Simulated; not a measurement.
# Co2Al2B2, a composed functional: a self-consistent calculation at fixed positions

Program: an electronic-structure code (development build), plane waves with its own PAW datasets. The cell is a known structure type with other elements put in, at an estimated volume. It was generated, and needn't be a real material.

## Input

Lengths are in Å, energies in eV and positions fractional. Keys for the starting density, mixing and convergence are left out.

```yaml
crystal:
  lattice:
    - [3.060861, 0.0, 0.0]
    - [1.530431, -6.647306, 0.0]
    - [0.0, 0.0, -2.96564]
  atoms:
    - { symbol: Co, position: [0.91002, 0.17996, 0.75], spin: 3.0 }
    - { symbol: Co, position: [0.08998, 0.82004, 0.25], spin: 3.0 }
    - { symbol: Al, position: [0.30058, 0.39884, 0.25] }
    - { symbol: Al, position: [0.69942, 0.60116, 0.75] }
    - { symbol: B, position: [0.4645, 0.071, 0.25] }
    - { symbol: B, position: [0.5355, 0.929, 0.75] }
kpoints:
  mp_grid: { grid: [6, 3, 6], shift: [0, 0, 0] }
magnetization:
  spin_polarized: true
scf:
  occupations: { method: fermi_dirac }
hamiltonian:
  pseudopotentials: { kind: paw }
  xc:
    exchange: pbe
    correlation: pbe
    exx: { coeff: 0.449, omega: 0.195 }
basis:
  ecutwfc: 420
```

## Result

- Free energy: -11634.5497 eV per cell, -1939.0916 eV per atom (its zero depends on the PAW datasets)
- Energy extrapolated to zero smearing: -11634.5388 eV per cell
- Valence electrons: 46
- k-points at the start of the run: 40
- Spin: collinear
- Total spin moment of the cell: about 3.4 μB

Electrons near each atom are the smooth valence density's integral over a sphere (radii in Å: Co 1.39, Al 1.40, B 1.15). The spheres may overlap, only waves up to 11 Å⁻¹ are summed, and the values aren't ionic charges. The spin moments are the program's own, from other spheres that don't overlap.

| Atom | Electrons | Spin moment, μB |
|---|---|---|
| Co 1 | 17.03 | 1.78 |
| Co 2 | 16.96 | 2.20 |
| Al 3 | 2.67 | -0.01 |
| Al 4 | 2.71 | -0.03 |
| B 5 | 3.36 | -0.09 |
| B 6 | 3.35 | 0.00 |

Long-wave Fourier components of the smooth valence density, as its integral over the cell times exp(-iG·r), in electrons:

| h k l | d, Å | Re | Im |
|---|---|---|---|
| 0 1 0 | 6.647 | 14.6 | -0.03 |
| 0 2 0 | 3.324 | -14.4 | -0.05 |
| 1 1 0 | 2.983 | 18.1 | -0.06 |
| 1 0 0 | 2.983 | 18.1 | 0.06 |
| 0 0 1 | 2.966 | 0.00 | 0.04 |
| 0 1 1 | 2.708 | 20.2 | 0.00 |
| 0 1 -1 | 2.708 | -20.2 | 0.00 |
| 1 2 0 | 2.518 | -4.27 | -0.07 |
| 1 -1 0 | 2.518 | -4.28 | 0.07 |
| 0 3 0 | 2.216 | -19.9 | 0.06 |
| 0 2 1 | 2.213 | 14.8 | -0.07 |
| 0 2 -1 | 2.213 | -14.8 | 0.07 |
| 1 0 1 | 2.103 | -10.8 | 0.03 |
| 1 0 -1 | 2.103 | 10.8 | -0.03 |

A later search on this cell and these settings reached a state 4.7 meV per atom lower, so the state above isn't the ground state.
